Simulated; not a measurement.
# Co2F6, LDA +U: a self-consistent calculation at fixed positions

Program: an electronic-structure code (development build), plane waves with its own PAW datasets. The cell is a known structure type with other elements put in, at an estimated volume. It was generated, and needn't be a real material.

## Input

Lengths are in Å, energies in eV and positions fractional. Keys for the starting density, mixing and convergence are left out.

```yaml
crystal:
  lattice:
    - [4.672278, 0.0, 0.0]
    - [-2.336139, 1.348771, 4.307487]
    - [2.336139, -4.046314, 0.0]
  atoms:
    - { symbol: Co, position: [0.0, 0.0, 0.0], spin: 3.0 }
    - { symbol: Co, position: [0.5, 0.5, 0.5], spin: -3.0 }
    - { symbol: F, position: [0.8919, 0.75, 0.25], spin: 0.0 }
    - { symbol: F, position: [0.25, 0.75, 0.6081], spin: 0.0 }
    - { symbol: F, position: [0.6081, 0.75, 0.8919], spin: 0.0 }
    - { symbol: F, position: [0.1081, 0.25, 0.75], spin: 0.0 }
    - { symbol: F, position: [0.75, 0.25, 0.3919], spin: 0.0 }
    - { symbol: F, position: [0.3919, 0.25, 0.1081], spin: 0.0 }
kpoints:
  mp_grid: { grid: [5, 4, 5], shift: [0.0, 0.0, 0.0] }
magnetization:
  spin_polarized: true
  magnetic_field: -237.17
scf:
  occupations: { method: fermi_dirac }
hamiltonian:
  pseudopotentials: { kind: paw }
  xc: lda
  hubbard:
    projectors: all-electron-ortho-atomic
    sites: [{ species: Co, l: d, u: 3.89, j: 0.95 }]
basis:
  ecutwfc: 420
```

## Result

- Free energy: -14882.6169 eV per cell, -1860.3271 eV per atom (its zero depends on the PAW datasets)
- Energy extrapolated to zero smearing: -14882.6168 eV per cell
- Valence electrons: 76
- k-points at the start of the run: 51
- Spin: collinear
- Total spin moment of the cell: about 0.0 μB

Electrons near each atom are the smooth valence density's integral over a sphere (radii in Å: Co 1.39, F 0.96). The spheres may overlap, only waves up to 11 Å⁻¹ are summed, and the values aren't ionic charges. The spin moments are the program's own, from other spheres that don't overlap.

| Atom | Electrons | Spin moment, μB |
|---|---|---|
| Co 1 | 17.95 | -0.03 |
| Co 2 | 17.95 | 0.03 |
| F 3 | 6.71 | 0.00 |
| F 4 | 6.71 | 0.01 |
| F 5 | 6.71 | -0.01 |
| F 6 | 6.71 | 0.00 |
| F 7 | 6.71 | 0.01 |
| F 8 | 6.71 | -0.01 |

Long-wave Fourier components of the smooth valence density, as its integral over the cell times exp(-iG·r), in electrons:

| h k l | d, Å | Re | Im |
|---|---|---|---|
| 1 0 1 | 3.429 | 28.9 | 0.00 |
| 1 -1 0 | 3.429 | 28.9 | 0.00 |
| 0 1 -1 | 3.429 | 29.0 | 0.00 |
| 0 1 1 | 2.525 | 19.9 | 0.00 |
| 1 1 0 | 2.525 | 19.9 | 0.00 |
| 1 -2 1 | 2.525 | 19.9 | 0.00 |
| 2 -1 1 | 2.336 | 7.95 | 0.00 |
| 1 0 -1 | 2.336 | 7.95 | 0.00 |
| 1 -1 2 | 2.336 | 7.95 | 0.00 |
| 1 1 1 | 2.178 | 0.02 | 0.00 |
| 1 -2 0 | 2.178 | -0.02 | 0.00 |
| 0 2 0 | 2.154 | -5.33 | 0.00 |
| 1 1 -1 | 2.054 | -20.5 | 0.00 |
| 1 -2 2 | 2.054 | 20.5 | 0.00 |

This state isn't known to be the ground state.
